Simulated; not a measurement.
# F6V4, LDA: a self-consistent calculation at fixed positions

Program: an electronic-structure code (development build), plane waves with its own PAW datasets. The cell is a known structure type with other elements put in, at an estimated volume. It was generated, and needn't be a real material.

## Input

Lengths are in Å, energies in eV and positions fractional. Keys for the starting density, mixing and convergence are left out.

```yaml
crystal:
  lattice:
    - [2.41124444, 4.17639529, 0.0]
    - [-2.41124444, 4.17639529, 0.0]
    - [0.0, -2.78426319, 4.38681462]
  atoms:
    - { symbol: F, position: [0.5552, 0.9448, 0.75] }
    - { symbol: F, position: [0.25, 0.5552, 0.75] }
    - { symbol: F, position: [0.9448, 0.25, 0.75] }
    - { symbol: F, position: [0.4448, 0.0552, 0.25] }
    - { symbol: F, position: [0.75, 0.4448, 0.25] }
    - { symbol: F, position: [0.0552, 0.75, 0.25] }
    - { symbol: V, position: [0.3523, 0.3523, 0.0569] }
    - { symbol: V, position: [0.1477, 0.1477, 0.4431] }
    - { symbol: V, position: [0.6477, 0.6477, 0.9431] }
    - { symbol: V, position: [0.8523, 0.8523, 0.5569] }
kpoints:
  mp_grid: { grid: [5, 5, 4], shift: [0.5, 0.5, 0.0] }
magnetization:
  spin_polarized: false
scf:
  occupations: { method: fermi_dirac }
  lower_state_search: "off"
hamiltonian:
  pseudopotentials: { kind: paw }
  xc: lda
basis:
  ecutwfc: 420
```

## Result

- Free energy: -16198.0916 eV per cell, -1619.8092 eV per atom (its zero depends on the PAW datasets)
- Energy extrapolated to zero smearing: -16197.8737 eV per cell
- Valence electrons: 94
- k-points at the start of the run: 33
- Spin: not polarised

Electrons near each atom are the smooth valence density's integral over a sphere (radii in Å: F 0.96, V 1.40). The spheres may overlap, only waves up to 11 Å⁻¹ are summed, and the values aren't ionic charges.

| Atom | Electrons |
|---|---|
| F 1 | 6.90 |
| F 2 | 6.90 |
| F 3 | 6.90 |
| F 4 | 6.90 |
| F 5 | 6.90 |
| F 6 | 6.90 |
| V 7 | 13.64 |
| V 8 | 13.64 |
| V 9 | 13.64 |
| V 10 | 13.64 |

Long-wave Fourier components of the smooth valence density, as its integral over the cell times exp(-iG·r), in electrons:

| h k l | d, Å | Re | Im |
|---|---|---|---|
| 0 1 -1 | 3.526 | -14.2 | 0.00 |
| 1 0 -1 | 3.526 | -14.2 | 0.00 |
| 1 1 0 | 3.526 | -14.2 | 0.00 |
| 0 1 1 | 2.584 | -22.3 | 0.00 |
| 1 1 -2 | 2.584 | -22.3 | 0.00 |
| 1 0 1 | 2.584 | -22.3 | 0.00 |
| 1 2 -1 | 2.411 | 14.9 | 0.00 |
| 1 -1 0 | 2.411 | 14.9 | 0.00 |
| 2 1 -1 | 2.411 | 14.9 | 0.00 |
| 0 0 2 | 2.193 | -6.47 | 0.00 |
| 1 2 -2 | 2.113 | 21.0 | 0.00 |
| 1 2 0 | 2.113 | -21.0 | 0.00 |
| 1 -1 1 | 2.113 | -21.0 | 0.00 |
| 1 -1 -1 | 2.113 | 21.0 | 0.00 |

This state isn't known to be the ground state.
